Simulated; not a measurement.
# BH2Cl, BLYP: a self-consistent calculation at fixed positions

Program: an electronic-structure code (development build), plane waves with its own PAW datasets. The system is an isolated atom, molecule or cluster in a periodic box.

## Input

Lengths are in Å, energies in eV and positions fractional. Keys for the starting density, mixing and convergence are left out.

```yaml
crystal:
  lattice:
    - [12.424342, 0.0, 0.0]
    - [0.0, 11.776778, 0.0]
    - [0.0, 0.0, 12.203214]
  atoms:
    - { symbol: B, position: [0.455892959, 0.518536073, 0.4982497] }
    - { symbol: H, position: [0.422112033, 0.445322484, 0.549060472] }
    - { symbol: Cl, position: [0.577887967, 0.550773789, 0.570239127] }
    - { symbol: H, position: [0.42755256, 0.554677516, 0.429760873] }
kpoints:
  mp_grid: { grid: [1, 1, 1], shift: [0.0, 0.0, 0.0] }
magnetization:
  spin_polarized: false
scf:
  occupations: { method: fermi_dirac, width: 0.0989 }
  lower_state_search: "off"
hamiltonian:
  pseudopotentials: { kind: paw }
  xc: blyp
basis:
  ecutwfc: 420
```

## Result

- Free energy: -1273.2251 eV per cell, -318.3063 eV per atom (its zero depends on the PAW datasets)
- Energy extrapolated to zero smearing: -1273.2251 eV per cell
- Valence electrons: 12
- k-points at the start of the run: 1
- Spin: not polarised

Electrons near each atom are the smooth valence density's integral over a sphere (radii in Å: B 1.15, H 0.66, Cl 1.28). The spheres may overlap, only waves up to 11 Å⁻¹ are summed, and the values aren't ionic charges.

| Atom | Electrons |
|---|---|
| B 1 | 3.45 |
| H 2 | 0.85 |
| Cl 3 | 6.28 |
| H 4 | 0.97 |

Long-wave Fourier components of the smooth valence density, as its integral over the cell times exp(-iG·r), in electrons:

| h k l | d, Å | Re | Im |
|---|---|---|---|
| 1 0 0 | 12.424 | -10.4 | 1.56 |
| 0 0 1 | 12.203 | -10.7 | 2.76 |
| 0 1 0 | 11.777 | -11.0 | 2.42 |
| 1 0 1 | 8.706 | 7.93 | -3.58 |
| 1 0 -1 | 8.706 | 10.6 | 1.09 |
| 1 1 0 | 8.547 | 8.61 | -3.44 |
| 1 -1 0 | 8.547 | 10.4 | 0.73 |
| 0 1 1 | 8.474 | 9.21 | -4.60 |
| 0 1 -1 | 8.474 | 10.4 | 0.38 |
| 1 1 1 | 7.001 | -5.99 | 4.51 |
| 1 1 -1 | 7.001 | -9.44 | 1.28 |
| 1 -1 1 | 7.001 | -8.59 | 1.86 |
| 1 -1 -1 | 7.001 | -10.0 | -3.34 |
| 2 0 0 | 6.212 | 6.43 | -2.24 |

This state isn't known to be the ground state.
